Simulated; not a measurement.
# N3CaNi, r2SCAN: a self-consistent calculation at fixed positions

Program: an electronic-structure code (development build), plane waves with its own PAW datasets. The cell is a known structure type with other elements put in, at an estimated volume. It was generated, and needn't be a real material.

## Input

Lengths are in Å, energies in eV and positions fractional. Keys for the starting density, mixing and convergence are left out.

```yaml
crystal:
  lattice:
    - [3.636865, 0.0, 0.0]
    - [0.0, 3.636865, 0.0]
    - [0.0, 0.0, 3.636865]
  atoms:
    - { symbol: "N", position: [0.5, 0.0, 0.0] }
    - { symbol: "N", position: [0.0, 0.5, 0.0] }
    - { symbol: "N", position: [0.0, 0.0, 0.5] }
    - { symbol: Ca, position: [0.5, 0.5, 0.5] }
    - { symbol: Ni, position: [0.0, 0.0, 0.0] }
kpoints:
  mp_grid: { grid: [5, 5, 5], shift: [0.5, 0.5, 0.5] }
magnetization:
  spin_polarized: false
scf:
  occupations: { method: fermi_dirac, width: 0.0168 }
  lower_state_search: "off"
hamiltonian:
  pseudopotentials: { kind: paw }
  xc: r2scan
basis:
  ecutwfc: 500
```

## Result

- Free energy: -8817.4983 eV per cell, -1763.4997 eV per atom (its zero depends on the PAW datasets)
- Energy extrapolated to zero smearing: -8817.4944 eV per cell
- Valence electrons: 43
- k-points at the start of the run: 10
- Spin: not polarised

Electrons near each atom are the smooth valence density's integral over a sphere (radii in Å: N 1.02, Ca 1.40, Ni 1.38). The spheres may overlap, only waves up to 11 Å⁻¹ are summed, and the values aren't ionic charges.

| Atom | Electrons |
|---|---|
| N 1 | 4.83 |
| N 2 | 4.83 |
| N 3 | 4.83 |
| Ca 4 | 8.75 |
| Ni 5 | 19.82 |

Long-wave Fourier components of the smooth valence density, as its integral over the cell times exp(-iG·r), in electrons:

| h k l | d, Å | Re | Im |
|---|---|---|---|
| 0 0 1 | 3.637 | 11.8 | 0.00 |
| 0 1 0 | 3.637 | 11.8 | 0.00 |
| 1 0 0 | 3.637 | 11.8 | 0.00 |
| 0 1 1 | 2.572 | 14.3 | 0.00 |
| 0 1 -1 | 2.572 | 14.3 | 0.00 |
| 1 0 1 | 2.572 | 14.3 | 0.00 |
| 1 0 -1 | 2.572 | 14.3 | 0.00 |
| 1 1 0 | 2.572 | 14.3 | 0.00 |
| 1 -1 0 | 2.572 | 14.3 | 0.00 |
| 1 1 1 | 2.100 | 0.39 | 0.00 |
| 1 1 -1 | 2.100 | 0.39 | 0.00 |
| 1 -1 1 | 2.100 | 0.39 | 0.00 |
| 1 -1 -1 | 2.100 | 0.39 | 0.00 |
| 0 0 2 | 1.818 | 17.6 | 0.00 |

This state isn't known to be the ground state.
